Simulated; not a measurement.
# CuSiGaCa, r2SCAN: a self-consistent calculation at fixed positions

Program: an electronic-structure code (development build), plane waves with its own PAW datasets. The cell is a known structure type with other elements put in, then strained and with its atoms displaced. It was generated, and needn't be a real material.

## Input

Lengths are in Å, energies in eV and positions fractional. Keys for the starting density, mixing and convergence are left out.

```yaml
crystal:
  lattice:
    - [4.216333, 0.012363, 0.018011]
    - [-2.09746, 3.611221, 0.006802]
    - [0.020968, 0.021249, 4.879163]
  atoms:
    - { symbol: Cu, position: [0.698274, 0.370151, 0.973929] }
    - { symbol: Si, position: [0.299283, 0.681249, 0.448531] }
    - { symbol: Ga, position: [0.672024, 0.334449, 0.564255] }
    - { symbol: Ca, position: [0.067375, 0.01856, 0.019754] }
kpoints:
  mp_grid: { grid: [5, 5, 4], shift: [0.5, 0.5, 0.0] }
magnetization:
  spin_polarized: false
scf:
  occupations: { method: fermi_dirac }
  lower_state_search: "off"
hamiltonian:
  pseudopotentials: { kind: paw }
  xc: r2scan
basis:
  ecutwfc: 500
```

## Result

- Free energy: -12880.5064 eV per cell, -3220.1266 eV per atom (its zero depends on the PAW datasets)
- Energy extrapolated to zero smearing: -12880.4939 eV per cell
- Valence electrons: 46
- k-points at the start of the run: 51
- Spin: not polarised

Electrons near each atom are the smooth valence density's integral over a sphere (radii in Å: Cu 1.40, Si 1.40, Ga 1.40, Ca 1.40). The spheres may overlap, only waves up to 11 Å⁻¹ are summed, and the values aren't ionic charges.

| Atom | Electrons |
|---|---|
| Cu 1 | 19.06 |
| Si 2 | 3.28 |
| Ga 3 | 12.66 |
| Ca 4 | 8.73 |

Long-wave Fourier components of the smooth valence density, as its integral over the cell times exp(-iG·r), in electrons:

| h k l | d, Å | Re | Im |
|---|---|---|---|
| 0 0 1 | 4.879 | 11.8 | 5.42 |
| 1 0 0 | 3.652 | -4.44 | 19.5 |
| 1 -1 0 | 3.634 | -7.77 | -23.2 |
| 0 1 0 | 3.617 | -10.2 | -19.3 |
| 1 0 1 | 2.940 | -1.45 | 1.90 |
| 1 -1 1 | 2.918 | 8.62 | -11.1 |
| 0 1 1 | 2.918 | 5.23 | -8.69 |
| 1 -1 -1 | 2.910 | -1.67 | -4.37 |
| 1 0 -1 | 2.907 | 10.5 | 7.78 |
| 0 1 -1 | 2.894 | -4.83 | -0.73 |
| 0 0 2 | 2.439 | 22.7 | -2.42 |
| 2 -1 0 | 2.108 | 21.8 | -4.92 |
| 1 1 0 | 2.099 | 21.2 | -7.16 |
| 1 -2 0 | 2.088 | 22.3 | 2.24 |

This state isn't known to be the ground state.
